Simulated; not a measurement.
# Sc2Tl4, PBE: a self-consistent calculation at fixed positions

Program: an electronic-structure code (development build), plane waves with its own PAW datasets. The cell is a known structure type with other elements put in, at an estimated volume. It was generated, and needn't be a real material.

## Input

Lengths are in Å, energies in eV and positions fractional. Keys for the starting density, mixing and convergence are left out.

```yaml
crystal:
  lattice:
    - [0.0, 4.214285, 4.214285]
    - [4.214285, 0.0, 4.214285]
    - [4.214285, 4.214285, 0.0]
  atoms:
    - { symbol: Sc, position: [0.0, 0.0, 0.0] }
    - { symbol: Sc, position: [0.25, 0.25, 0.25] }
    - { symbol: Tl, position: [0.625, 0.625, 0.625] }
    - { symbol: Tl, position: [0.125, 0.625, 0.625] }
    - { symbol: Tl, position: [0.625, 0.625, 0.125] }
    - { symbol: Tl, position: [0.625, 0.125, 0.625] }
kpoints:
  mp_grid: { grid: [4, 4, 4], shift: [0.0, 0.0, 0.0] }
magnetization:
  spin_polarized: false
scf:
  occupations: { method: methfessel_paxton, width: 0.0239 }
  lower_state_search: "off"
hamiltonian:
  pseudopotentials: { kind: paw }
  xc: pbe
basis:
  ecutwfc: 420
```

## Result

- Free energy: -50047.1560 eV per cell, -8341.1927 eV per atom (its zero depends on the PAW datasets)
- Energy extrapolated to zero smearing: -50047.1557 eV per cell
- Valence electrons: 74
- k-points at the start of the run: 8
- Spin: not polarised

Electrons near each atom are the smooth valence density's integral over a sphere (radii in Å: Sc 1.40, Tl 1.40). The spheres may overlap, only waves up to 11 Å⁻¹ are summed, and the values aren't ionic charges.

| Atom | Electrons |
|---|---|
| Sc 1 | 9.28 |
| Sc 2 | 9.28 |
| Tl 3 | 11.43 |
| Tl 4 | 11.43 |
| Tl 5 | 11.43 |
| Tl 6 | 11.43 |

Long-wave Fourier components of the smooth valence density, as its integral over the cell times exp(-iG·r), in electrons:

| h k l | d, Å | Re | Im |
|---|---|---|---|
| 0 0 1 | 4.866 | -5.61 | 5.61 |
| 0 1 0 | 4.866 | -5.61 | 5.61 |
| 1 0 0 | 4.866 | -5.61 | 5.61 |
| 1 1 1 | 4.866 | -5.61 | -5.61 |
| 0 1 -1 | 2.980 | 12.3 | 0.00 |
| 1 0 -1 | 2.980 | 12.3 | 0.00 |
| 1 1 2 | 2.980 | 12.3 | 0.00 |
| 1 2 1 | 2.980 | 12.3 | 0.00 |
| 1 -1 0 | 2.980 | 12.3 | 0.00 |
| 2 1 1 | 2.980 | 12.3 | 0.00 |
| 0 1 2 | 2.541 | 13.3 | 13.3 |
| 0 2 1 | 2.541 | 13.3 | 13.3 |
| 1 0 2 | 2.541 | 13.3 | 13.3 |
| 1 1 -1 | 2.541 | 13.3 | -13.3 |

This state isn't known to be the ground state.
